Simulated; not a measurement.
# CdNi3N, r2SCAN: a self-consistent calculation at fixed positions

Program: an electronic-structure code (development build), plane waves with its own PAW datasets. The cell is a known structure type with other elements put in, then strained and with its atoms displaced. It was generated, and needn't be a real material.

## Input

Lengths are in Å, energies in eV and positions fractional. Keys for the starting density, mixing and convergence are left out.

```yaml
crystal:
  lattice:
    - [3.806728, 0.019103, 0.033265]
    - [0.019103, 3.885438, 0.027666]
    - [0.033265, 0.027666, 3.782366]
  atoms:
    - { symbol: Cd, position: [0.914298, 0.037674, 0.992562] }
    - { symbol: Ni, position: [0.989342, 0.488173, 0.491697] }
    - { symbol: Ni, position: [0.457456, 0.990087, 0.55138] }
    - { symbol: Ni, position: [0.517976, 0.487395, 0.964523] }
    - { symbol: "N", position: [0.489649, 0.500396, 0.541909] }
kpoints:
  mp_grid: { grid: [5, 5, 5], shift: [0.5, 0.5, 0.0] }
magnetization:
  spin_polarized: false
scf:
  occupations: { method: fermi_dirac }
  lower_state_search: "off"
hamiltonian:
  pseudopotentials: { kind: paw }
  xc: r2scan
basis:
  ecutwfc: 500
```

## Result

- Free energy: -26187.9392 eV per cell, -5237.5878 eV per atom (its zero depends on the PAW datasets)
- Energy extrapolated to zero smearing: -26187.8933 eV per cell
- Valence electrons: 79
- k-points at the start of the run: 63
- Spin: not polarised

Electrons near each atom are the smooth valence density's integral over a sphere (radii in Å: Cd 1.40, Ni 1.38, N 1.02). The spheres may overlap, only waves up to 11 Å⁻¹ are summed, and the values aren't ionic charges.

| Atom | Electrons |
|---|---|
| Cd 1 | 19.14 |
| Ni 2 | 18.22 |
| Ni 3 | 18.19 |
| Ni 4 | 18.83 |
| N 5 | 5.31 |

Long-wave Fourier components of the smooth valence density, as the integral over the cell of the density times exp(-iG·r), in electrons:

| h k l | d, Å | Re | Im |
|---|---|---|---|
| 0 1 0 | 3.885 | -3.78 | -5.03 |
| 1 0 0 | 3.806 | -4.99 | 6.40 |
| 0 0 1 | 3.782 | -2.90 | 9.04 |
| 1 1 0 | 2.732 | 2.83 | -2.59 |
| 0 1 1 | 2.729 | 3.18 | -2.08 |
| 1 0 1 | 2.706 | 0.54 | 2.59 |
| 1 -1 0 | 2.706 | -1.04 | 3.94 |
| 0 1 -1 | 2.691 | 2.99 | -5.42 |
| 1 0 -1 | 2.660 | -0.62 | 18.0 |
| 1 1 1 | 2.239 | 41.4 | 8.54 |
| 1 -1 1 | 2.203 | 38.5 | 7.54 |
| 1 -1 -1 | 2.198 | 36.8 | 6.49 |
| 1 1 -1 | 2.191 | 38.8 | 6.80 |
| 0 2 0 | 1.942 | 40.3 | 0.35 |

This state isn't known to be the ground state. Spin polarisation was switched off, and a magnetic state may lie much lower.
